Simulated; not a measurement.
# S4Sb4I4, r2SCAN: a self-consistent calculation at fixed positions

Program: an electronic-structure code (development build), plane waves with its own PAW datasets. The cell is strained, with displaced atoms. It was generated, and needn't be a real material.

## Input

Lengths are in Å, energies in eV and positions fractional. Keys for the starting density, mixing and convergence are left out.

```yaml
crystal:
  lattice:
    - [8.175248, 0.110298, -0.091163]
    - [0.131214, 10.125988, -0.131112]
    - [-0.044669, -0.054003, 4.270596]
  atoms:
    - { symbol: S, position: [0.83993, 0.065248, 0.224755] }
    - { symbol: S, position: [0.164731, 0.947613, 0.767067] }
    - { symbol: S, position: [0.350269, 0.439677, 0.254381] }
    - { symbol: S, position: [0.673756, 0.557012, 0.769675] }
    - { symbol: Sb, position: [0.115563, 0.136698, 0.222926] }
    - { symbol: Sb, position: [0.848627, 0.874113, 0.743731] }
    - { symbol: Sb, position: [0.638348, 0.372238, 0.265731] }
    - { symbol: Sb, position: [0.380875, 0.639804, 0.752669] }
    - { symbol: I, position: [0.515283, 0.827529, 0.278243] }
    - { symbol: I, position: [0.467858, 0.172632, 0.737928] }
    - { symbol: I, position: [0.026422, 0.666422, 0.241887] }
    - { symbol: I, position: [0.992202, 0.334514, 0.757768] }
kpoints:
  mp_grid: { grid: [3, 2, 4], shift: [0.5, 0.5, 0.5] }
magnetization:
  spin_polarized: false
scf:
  occupations: { method: gaussian, width: 0.0248 }
  lower_state_search: "off"
hamiltonian:
  pseudopotentials: { kind: paw }
  xc: r2scan
basis:
  ecutwfc: 500
```

## Result

- Free energy: -59734.5653 eV per cell, -4977.8804 eV per atom (its zero depends on the PAW datasets)
- Energy extrapolated to zero smearing: -59734.5653 eV per cell
- Valence electrons: 152
- k-points at the start of the run: 12
- Spin: not polarised

Electrons near each atom are the smooth valence density's integral over a sphere (radii in Å: S 1.32, Sb 1.40, I 1.40). The spheres may overlap, only waves up to 11 Å⁻¹ are summed, and the values aren't ionic charges.

| Atom | Electrons |
|---|---|
| S 1 | 5.28 |
| S 2 | 5.16 |
| S 3 | 5.23 |
| S 4 | 5.22 |
| Sb 5 | 12.89 |
| Sb 6 | 12.70 |
| Sb 7 | 12.81 |
| Sb 8 | 12.79 |
| I 9 | 15.07 |
| I 10 | 15.06 |
| I 11 | 15.04 |
| I 12 | 15.08 |

Long-wave Fourier components of the smooth valence density, as the integral over the cell of the density times exp(-iG·r), in electrons:

| h k l | d, Å | Re | Im |
|---|---|---|---|
| 0 1 0 | 10.121 | -0.85 | -0.47 |
| 1 0 0 | 8.172 | -0.52 | -0.02 |
| 1 1 0 | 6.441 | 3.27 | -3.41 |
| 1 -1 0 | 6.279 | 5.64 | 3.46 |
| 0 2 0 | 5.061 | -20.5 | -0.06 |
| 1 2 0 | 4.353 | -26.3 | 1.89 |
| 0 0 1 | 4.269 | 0.00 | 0.35 |
| 1 -2 0 | 4.253 | 30.3 | 5.04 |
| 2 0 0 | 4.086 | 38.0 | -0.15 |
| 0 1 -1 | 3.969 | -6.48 | -3.03 |
| 0 1 1 | 3.898 | 6.40 | -0.42 |
| 2 1 0 | 3.824 | -16.7 | 1.10 |
| 1 0 -1 | 3.817 | 5.47 | 0.14 |
| 2 -1 0 | 3.755 | 12.6 | 4.17 |

This state isn't known to be the ground state.
